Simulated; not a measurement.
# Ta5Pd4P4, a composed functional: a self-consistent calculation at fixed positions

Program: an electronic-structure code (development build), plane waves with its own PAW datasets. The cell is a known structure type with other elements put in, at an estimated volume. It was generated, and needn't be a real material.

## Input

Lengths are in Å, energies in eV and positions fractional. Keys for the starting density, mixing and convergence are left out.

```yaml
crystal:
  lattice:
    - [0.0, 0.0, 3.69522]
    - [5.23515, -5.23515, 1.84761]
    - [5.23515, 5.23515, -1.84761]
  atoms:
    - { symbol: Ta, position: [0.0, 0.0, 0.0] }
    - { symbol: Ta, position: [0.37722, 0.93317, 0.68761] }
    - { symbol: Ta, position: [0.31039, 0.31239, 0.93317] }
    - { symbol: Ta, position: [0.62278, 0.06683, 0.31239] }
    - { symbol: Ta, position: [0.68961, 0.68761, 0.06683] }
    - { symbol: Pd, position: [0.11385, 0.2915, 0.5192] }
    - { symbol: Pd, position: [0.40535, 0.4808, 0.2915] }
    - { symbol: Pd, position: [0.88615, 0.7085, 0.4808] }
    - { symbol: Pd, position: [0.59465, 0.5192, 0.7085] }
    - { symbol: P, position: [0.2434, 0.8174, 0.3042] }
    - { symbol: P, position: [0.0608, 0.6958, 0.8174] }
    - { symbol: P, position: [0.7566, 0.1826, 0.6958] }
    - { symbol: P, position: [0.9392, 0.3042, 0.1826] }
kpoints:
  mp_grid: { grid: [5, 3, 3], shift: [0.5, 0.0, 0.0] }
magnetization:
  spin_polarized: false
scf:
  occupations: { method: fermi_dirac, width: 0.0616 }
  lower_state_search: "off"
hamiltonian:
  pseudopotentials: { kind: paw }
  xc: { exchange: r2scan, correlation: pbesol }
basis:
  ecutwfc: 500
```

## Result

- Free energy: -80813.3719 eV per cell, -6216.4132 eV per atom (its zero depends on the PAW datasets)
- Energy extrapolated to zero smearing: -80813.3386 eV per cell
- Valence electrons: 157
- k-points at the start of the run: 23
- Spin: not polarised

Electrons near each atom are the smooth valence density's integral over a sphere (radii in Å: Ta 1.40, Pd 1.40, P 1.39). The spheres may overlap, only waves up to 11 Å⁻¹ are summed, and the values aren't ionic charges.

| Atom | Electrons |
|---|---|
| Ta 1 | 11.33 |
| Ta 2 | 11.10 |
| Ta 3 | 11.10 |
| Ta 4 | 11.10 |
| Ta 5 | 11.10 |
| Pd 6 | 17.62 |
| Pd 7 | 17.62 |
| Pd 8 | 17.62 |
| Pd 9 | 17.62 |
| P 10 | 5.14 |
| P 11 | 5.14 |
| P 12 | 5.14 |
| P 13 | 5.14 |

Long-wave Fourier components of the smooth valence density, as its integral over the cell times exp(-iG·r), in electrons:

| h k l | d, Å | Re | Im |
|---|---|---|---|
| 0 0 1 | 7.404 | -17.4 | 0.00 |
| 0 1 0 | 7.404 | -17.4 | 0.00 |
| 0 1 1 | 5.235 | 10.0 | 0.00 |
| 0 1 -1 | 5.235 | 10.0 | 0.00 |
| 0 0 2 | 3.702 | 3.07 | 0.00 |
| 0 2 0 | 3.702 | 3.07 | 0.00 |
| 1 0 0 | 3.485 | -6.35 | 0.00 |
| 1 0 -1 | 3.485 | -6.35 | 0.00 |
| 1 1 0 | 3.485 | -6.35 | 0.00 |
| 1 1 -1 | 3.485 | -6.35 | 0.00 |
| 0 1 2 | 3.311 | 13.4 | 0.00 |
| 0 1 -2 | 3.311 | 4.75 | 0.00 |
| 0 2 1 | 3.311 | 4.75 | 0.00 |
| 0 2 -1 | 3.311 | 13.4 | 0.00 |

This state isn't known to be the ground state.
